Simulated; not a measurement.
# In2Ge2Li2, BLYP: a self-consistent calculation at fixed positions

Program: an electronic-structure code (development build), plane waves with its own PAW datasets. The cell is a known structure type with other elements put in, at an estimated volume. It was generated, and needn't be a real material.

## Input

Lengths are in Å, energies in eV and positions fractional. Keys for the starting density, mixing and convergence are left out.

```yaml
crystal:
  lattice:
    - [4.349882, 0.0, 0.0]
    - [-2.174941, 3.767113, 0.0]
    - [0.0, 0.0, 7.067126]
  atoms:
    - { symbol: In, position: [0.3333, 0.6667, 0.059] }
    - { symbol: In, position: [0.6666, 0.3333, 0.559] }
    - { symbol: Ge, position: [0.3333, 0.6667, 0.444] }
    - { symbol: Ge, position: [0.6666, 0.3333, 0.944] }
    - { symbol: Li, position: [0.0, 0.0, 0.247] }
    - { symbol: Li, position: [0.0, 0.0, 0.747] }
kpoints:
  mp_grid: { grid: [5, 5, 3], shift: [0.0, 0.0, 0.0] }
magnetization:
  spin_polarized: false
scf:
  occupations: { method: fermi_dirac, width: 0.0939 }
  lower_state_search: "off"
hamiltonian:
  pseudopotentials: { kind: paw }
  xc: blyp
basis:
  ecutwfc: 420
```

## Result

- Free energy: -20248.5155 eV per cell, -3374.7526 eV per atom (its zero depends on the PAW datasets)
- Energy extrapolated to zero smearing: -20248.5049 eV per cell
- Valence electrons: 60
- k-points at the start of the run: 24
- Spin: not polarised

Electrons near each atom are the smooth valence density's integral over a sphere (radii in Å: In 1.40, Ge 1.40, Li 1.40). The spheres may overlap, only waves up to 11 Å⁻¹ are summed, and the values aren't ionic charges.

| Atom | Electrons |
|---|---|
| In 1 | 11.69 |
| In 2 | 11.69 |
| Ge 3 | 13.10 |
| Ge 4 | 13.10 |
| Li 5 | 2.57 |
| Li 6 | 2.57 |

Long-wave Fourier components of the smooth valence density, as the integral over the cell of the density times exp(-iG·r), in electrons:

| h k l | d, Å | Re | Im |
|---|---|---|---|
| 0 1 0 | 3.767 | -15.9 | 0.00 |
| 1 0 0 | 3.767 | -15.9 | -0.01 |
| 1 -1 0 | 3.767 | -15.9 | -0.01 |
| 0 0 2 | 3.534 | 25.0 | 1.94 |
| 0 1 1 | 3.324 | 11.4 | -3.44 |
| 0 1 -1 | 3.324 | -11.4 | -3.44 |
| 1 0 1 | 3.324 | -11.4 | 3.44 |
| 1 0 -1 | 3.324 | 11.4 | 3.45 |
| 1 -1 1 | 3.324 | 11.4 | -3.44 |
| 1 -1 -1 | 3.324 | -11.4 | -3.45 |
| 0 1 2 | 2.577 | -14.9 | -1.42 |
| 0 1 -2 | 2.577 | -14.9 | 1.42 |
| 1 0 2 | 2.577 | -14.9 | -1.43 |
| 1 0 -2 | 2.577 | -14.9 | 1.42 |

This state isn't known to be the ground state.
